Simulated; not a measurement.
# K4TiF12ScNa, r2SCAN: a self-consistent calculation at fixed positions

Program: an electronic-structure code (development build), plane waves with its own PAW datasets. The cell is a stack of two films. It was generated, and needn't be a real material.

## Input

Lengths are in Å, energies in eV and positions fractional. Keys for the starting density, mixing and convergence are left out.

```yaml
crystal:
  lattice:
    - [6.150789, 0.084209, 0.251893]
    - [2.989209, -6.011967, 0.177015]
    - [0.379608, -0.075197, 9.286864]
  atoms:
    - { symbol: K, position: [0.761909, 0.193757, 0.304966] }
    - { symbol: K, position: [0.443042, 0.832154, 0.341493] }
    - { symbol: Ti, position: [0.095305, 0.509045, 0.316806], spin: 1.0 }
    - { symbol: F, position: [0.932055, 0.782258, 0.372756] }
    - { symbol: F, position: [0.847357, 0.54758, 0.174037] }
    - { symbol: F, position: [0.292191, 0.560595, 0.173272] }
    - { symbol: F, position: [0.073595, 0.963732, 0.065448] }
    - { symbol: F, position: [0.218124, 0.246585, 0.278808] }
    - { symbol: F, position: [0.635428, 0.948129, 0.058246] }
    - { symbol: K, position: [0.146263, 0.003314, 0.669764] }
    - { symbol: K, position: [0.83189, 0.677748, 0.908307] }
    - { symbol: Sc, position: [0.817703, 0.680331, 0.567521] }
    - { symbol: F, position: [0.148011, 0.529176, 0.648191] }
    - { symbol: F, position: [0.661863, 0.992116, 0.673672] }
    - { symbol: F, position: [0.809701, 0.170993, 0.931112] }
    - { symbol: F, position: [0.295586, 0.704318, 0.925067] }
    - { symbol: F, position: [0.285962, 0.188615, 0.91409] }
    - { symbol: F, position: [0.63053, 0.522661, 0.658024] }
    - { symbol: Na, position: [0.462855, 0.362767, 0.787177] }
kpoints:
  mp_grid: { grid: [3, 3, 2], shift: [0.0, 0.5, 0.0] }
magnetization:
  spin_polarized: true
scf:
  occupations: { method: fermi_dirac }
hamiltonian:
  pseudopotentials: { kind: paw }
  xc: r2scan
basis:
  ecutwfc: 500
```

## Result

- Free energy: -22029.2263 eV per cell, -1159.4330 eV per atom (its zero depends on the PAW datasets)
- Energy extrapolated to zero smearing: -22029.1557 eV per cell
- Valence electrons: 152
- k-points at the start of the run: 10
- Spin: collinear
- Total spin moment of the cell: about 4.0 μB

Electrons near each atom are the smooth valence density's integral over a sphere (radii in Å: K 1.40, Ti 1.40, F 0.96, Sc 1.40, Na 1.40). The spheres may overlap, only waves up to 11 Å⁻¹ are summed, and the values aren't ionic charges. The spin moments are the program's own, from other spheres that don't overlap.

| Atom | Electrons | Spin moment, μB |
|---|---|---|
| K 1 | 7.80 | 0.01 |
| K 2 | 7.82 | 0.01 |
| Ti 3 | 12.90 | 0.43 |
| F 4 | 6.86 | 0.02 |
| F 5 | 6.69 | 0.03 |
| F 6 | 6.69 | 0.05 |
| F 7 | 6.44 | 0.64 |
| F 8 | 6.86 | -0.01 |
| F 9 | 6.60 | 0.29 |
| K 10 | 7.78 | 0.00 |
| K 11 | 7.91 | 0.00 |
| Sc 12 | 9.88 | 0.26 |
| F 13 | 6.71 | 0.03 |
| F 14 | 6.68 | 0.01 |
| F 15 | 6.53 | 0.43 |
| F 16 | 6.57 | 0.32 |
| F 17 | 6.56 | 0.32 |
| F 18 | 6.73 | 0.01 |
| Na 19 | 8.48 | 0.00 |

Long-wave Fourier components of the smooth valence density, as its integral over the cell times exp(-iG·r), in electrons:

| h k l | d, Å | Re | Im |
|---|---|---|---|
| 0 0 1 | 9.262 | 5.23 | -2.58 |
| 0 1 0 | 6.052 | -9.91 | 13.4 |
| 1 0 0 | 5.536 | 11.7 | 1.85 |
| 1 1 0 | 5.408 | -15.0 | 16.1 |
| 0 1 1 | 5.109 | 13.1 | -4.87 |
| 0 1 -1 | 5.024 | 7.51 | -12.1 |
| 1 0 1 | 4.896 | -11.1 | -20.5 |
| 1 1 1 | 4.843 | 10.9 | 9.42 |
| 0 0 2 | 4.631 | -17.6 | 2.60 |
| 1 0 -1 | 4.620 | 0.48 | 9.35 |
| 1 1 -1 | 4.515 | 12.5 | -8.76 |
| 0 1 2 | 3.711 | 26.7 | 17.2 |
| 1 0 2 | 3.673 | 13.2 | 11.3 |
| 1 1 2 | 3.667 | -4.53 | -6.43 |

This state isn't known to be the ground state.
